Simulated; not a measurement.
# Br6C2H2, a composed functional: a self-consistent calculation at fixed positions

Program: an electronic-structure code (development build), plane waves with its own PAW datasets. The cell is strained, with displaced atoms. It was generated, and needn't be a real material.

## Input

Lengths are in Å, energies in eV and positions fractional. Keys for the starting density, mixing and convergence are left out.

```yaml
crystal:
  lattice:
    - [6.192485, -0.000427, 0.012735]
    - [-3.096612, 5.350189, -0.019965]
    - [0.014428, -0.017788, 7.015886]
  atoms:
    - { symbol: Br, position: [0.71589, 0.646544, 0.992432] }
    - { symbol: Br, position: [0.045964, 0.697387, 0.48959] }
    - { symbol: Br, position: [0.354647, 0.028505, 0.012309] }
    - { symbol: Br, position: [0.298106, 0.361559, 0.509146] }
    - { symbol: Br, position: [0.944941, 0.319012, 0.023047] }
    - { symbol: Br, position: [0.637647, 0.94645, 0.487208] }
    - { symbol: C, position: [0.663538, 0.319981, 0.094924] }
    - { symbol: C, position: [0.331436, 0.678684, 0.595289] }
    - { symbol: H, position: [0.684191, 0.342154, 0.219566] }
    - { symbol: H, position: [0.332542, 0.675662, 0.730042] }
kpoints:
  mp_grid: { grid: [4, 4, 3], shift: [0.5, 0.5, 0.0] }
magnetization:
  spin_polarized: false
scf:
  occupations: { method: fermi_dirac, width: 0.0584 }
  lower_state_search: "off"
hamiltonian:
  pseudopotentials: { kind: paw }
  xc: { exchange: r2scan, correlation: pbesol }
total_charge: 2
basis:
  ecutwfc: 500
```

## Result

- Free energy: -17330.7463 eV per cell, -1733.0746 eV per atom (its zero depends on the PAW datasets)
- Energy extrapolated to zero smearing: -17330.6663 eV per cell
- Valence electrons: 50
- k-points at the start of the run: 24
- Spin: not polarised

Electrons near each atom are the smooth valence density's integral over a sphere (radii in Å: Br 1.40, C 1.06, H 0.66). The spheres may overlap, only waves up to 11 Å⁻¹ are summed, and the values aren't ionic charges.

| Atom | Electrons |
|---|---|
| Br 1 | 5.92 |
| Br 2 | 5.95 |
| Br 3 | 5.99 |
| Br 4 | 5.97 |
| Br 5 | 6.16 |
| Br 6 | 5.99 |
| C 7 | 4.29 |
| C 8 | 4.10 |
| H 9 | 1.20 |
| H 10 | 1.08 |

Long-wave Fourier components of the smooth valence density, as its integral over the cell times exp(-iG·r), in electrons:

| h k l | d, Å | Re | Im |
|---|---|---|---|
| 0 0 1 | 7.016 | 0.01 | -1.51 |
| 1 -1 0 | 5.360 | -5.98 | -0.57 |
| 1 0 0 | 5.359 | -3.36 | 0.23 |
| 0 1 0 | 5.350 | -3.94 | 1.16 |
| 1 -1 1 | 4.272 | -4.64 | -7.73 |
| 0 1 -1 | 4.265 | 4.30 | -7.45 |
| 1 0 1 | 4.261 | 4.52 | 8.16 |
| 1 0 -1 | 4.257 | -3.89 | 9.27 |
| 1 -1 -1 | 4.247 | 2.64 | -10.3 |
| 0 1 1 | 4.244 | -4.37 | -8.47 |
| 0 0 2 | 3.508 | 20.8 | -6.00 |
| 2 -1 0 | 3.096 | -0.83 | -0.45 |
| 1 -2 0 | 3.091 | -3.08 | -0.18 |
| 1 1 0 | 3.091 | -2.73 | -0.37 |

This state isn't known to be the ground state.
